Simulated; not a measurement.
# Li5O6Re, r2SCAN: a self-consistent calculation at fixed positions

Program: an electronic-structure code (development build), plane waves with its own PAW datasets. The cell is disordered. It was generated, and needn't be a real material.

## Input

Lengths are in Å, energies in eV and positions fractional. Keys for the starting density, mixing and convergence are left out.

```yaml
crystal:
  lattice:
    - [4.69534, -0.122783, 0.649127]
    - [-1.111518, 5.265042, 0.328555]
    - [-0.080157, 0.575404, 4.602038]
  atoms:
    - { symbol: Li, position: [0.659325, 0.052941, 0.474193] }
    - { symbol: Li, position: [0.66418, 0.485838, 0.961229] }
    - { symbol: Li, position: [0.329329, 0.290281, 0.664493] }
    - { symbol: Li, position: [0.336629, 0.773878, 0.913028] }
    - { symbol: O, position: [0.042597, 0.371847, 0.969941] }
    - { symbol: O, position: [0.875661, 0.344789, 0.64704] }
    - { symbol: O, position: [0.525463, 0.700888, 0.331693] }
    - { symbol: O, position: [0.276108, 0.319115, 0.234274] }
    - { symbol: O, position: [0.711931, 0.477657, 0.391282] }
    - { symbol: O, position: [0.489756, 0.095623, 0.071636] }
    - { symbol: Li, position: [0.987831, 0.766197, 0.520142] }
    - { symbol: Re, position: [0.883029, 0.957413, 0.989285] }
kpoints:
  mp_grid: { grid: [4, 4, 4], shift: [0.5, 0.0, 0.5] }
magnetization:
  spin_polarized: false
scf:
  occupations: { method: fermi_dirac }
  lower_state_search: "off"
hamiltonian:
  pseudopotentials: { kind: paw }
  xc: r2scan
basis:
  ecutwfc: 500
```

## Result

- Free energy: -15303.4022 eV per cell, -1275.2835 eV per atom (its zero depends on the PAW datasets)
- Energy extrapolated to zero smearing: -15303.3407 eV per cell
- Valence electrons: 66
- k-points at the start of the run: 32
- Spin: not polarised

Electrons near each atom are the smooth valence density's integral over a sphere (radii in Å: Li 1.40, O 0.95, Re 1.40). The spheres may overlap, only waves up to 11 Å⁻¹ are summed, and the values aren't ionic charges.

| Atom | Electrons |
|---|---|
| Li 1 | 3.26 |
| Li 2 | 3.75 |
| Li 3 | 3.40 |
| Li 4 | 3.14 |
| O 5 | 5.52 |
| O 6 | 5.60 |
| O 7 | 5.54 |
| O 8 | 5.46 |
| O 9 | 5.59 |
| O 10 | 5.56 |
| Li 11 | 3.10 |
| Re 12 | 13.52 |

Long-wave Fourier components of the smooth valence density, as the integral over the cell of the density times exp(-iG·r), in electrons:

| h k l | d, Å | Re | Im |
|---|---|---|---|
| 0 1 0 | 5.132 | -0.09 | -7.40 |
| 1 0 0 | 4.562 | 2.21 | 10.4 |
| 0 0 1 | 4.497 | 10.3 | -5.82 |
| 1 -1 0 | 3.929 | 5.25 | 5.30 |
| 0 1 1 | 3.819 | 14.3 | -0.33 |
| 1 0 1 | 3.501 | 3.62 | 8.36 |
| 0 1 -1 | 3.068 | 8.85 | -3.12 |
| 1 1 0 | 3.054 | -2.99 | -0.76 |
| 1 -1 -1 | 2.997 | 3.21 | 12.5 |
| 1 0 -1 | 2.970 | 6.62 | -12.1 |
| 1 -1 1 | 2.921 | 2.93 | -1.06 |
| 1 1 1 | 2.864 | -1.42 | 11.3 |
| 0 2 0 | 2.566 | 2.09 | 10.4 |
| 1 -2 0 | 2.520 | 3.00 | -0.51 |

This state isn't known to be the ground state.
